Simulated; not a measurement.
# Al4O6, PBE: a self-consistent calculation at fixed positions

Program: an electronic-structure code (development build), plane waves with its own PAW datasets. The cell is strained, with displaced atoms. It was generated, and needn't be a real material.

## Input

Lengths are in Å, energies in eV and positions fractional. Keys for the starting density, mixing and convergence are left out.

```yaml
crystal:
  lattice:
    - [2.449458, 4.240089, 0.001278]
    - [-2.450601, 4.240749, 0.002921]
    - [-0.001114, -2.82474, 4.4555]
  atoms:
    - { symbol: Al, position: [0.334143, 0.333978, 0.015973] }
    - { symbol: Al, position: [0.165389, 0.110867, 0.425003] }
    - { symbol: Al, position: [0.622524, 0.643751, 0.935395] }
    - { symbol: Al, position: [0.864879, 0.83399, 0.547082] }
    - { symbol: O, position: [0.561562, 0.931848, 0.741161] }
    - { symbol: O, position: [0.245235, 0.560857, 0.752887] }
    - { symbol: O, position: [0.979988, 0.240835, 0.758463] }
    - { symbol: O, position: [0.443386, 0.058766, 0.262266] }
    - { symbol: O, position: [0.76263, 0.457688, 0.257593] }
    - { symbol: O, position: [0.068707, 0.751939, 0.23237] }
kpoints:
  mp_grid: { grid: [5, 5, 4], shift: [0.5, 0.5, 0.5] }
magnetization:
  spin_polarized: false
scf:
  occupations: { method: fermi_dirac, width: 0.0929 }
  lower_state_search: "off"
hamiltonian:
  pseudopotentials: { kind: paw }
  xc: pbe
basis:
  ecutwfc: 420
```

## Result

- Free energy: -5568.5304 eV per cell, -556.8530 eV per atom (its zero depends on the PAW datasets)
- Energy extrapolated to zero smearing: -5568.5304 eV per cell
- Valence electrons: 48
- k-points at the start of the run: 50
- Spin: not polarised

Electrons near each atom are the smooth valence density's integral over a sphere (radii in Å: Al 1.40, O 0.95). The spheres may overlap, only waves up to 11 Å⁻¹ are summed, and the values aren't ionic charges.

| Atom | Electrons |
|---|---|
| Al 1 | 3.65 |
| Al 2 | 3.79 |
| Al 3 | 3.25 |
| Al 4 | 3.39 |
| O 5 | 5.84 |
| O 6 | 5.90 |
| O 7 | 5.86 |
| O 8 | 5.85 |
| O 9 | 5.82 |
| O 10 | 5.85 |

Long-wave Fourier components of the smooth valence density, as its integral over the cell times exp(-iG·r), in electrons:

| h k l | d, Å | Re | Im |
|---|---|---|---|
| 0 0 1 | 4.457 | 0.08 | 0.14 |
| 0 1 0 | 4.046 | 0.26 | 1.05 |
| 1 0 0 | 4.043 | 0.73 | -1.74 |
| 1 1 -1 | 4.041 | 1.03 | 0.99 |
| 1 1 0 | 3.582 | -5.12 | -0.91 |
| 1 0 -1 | 3.582 | -3.26 | -0.66 |
| 0 1 -1 | 3.581 | -4.38 | 0.10 |
| 0 1 1 | 2.627 | 1.46 | 0.37 |
| 1 0 1 | 2.626 | 3.59 | -0.34 |
| 1 1 -2 | 2.624 | 1.48 | 1.12 |
| 1 -1 0 | 2.450 | -9.84 | 0.45 |
| 1 2 -1 | 2.449 | -11.9 | 1.14 |
| 2 1 -1 | 2.448 | -10.2 | 2.04 |
| 1 1 1 | 2.263 | 0.67 | 0.08 |

This state isn't known to be the ground state.
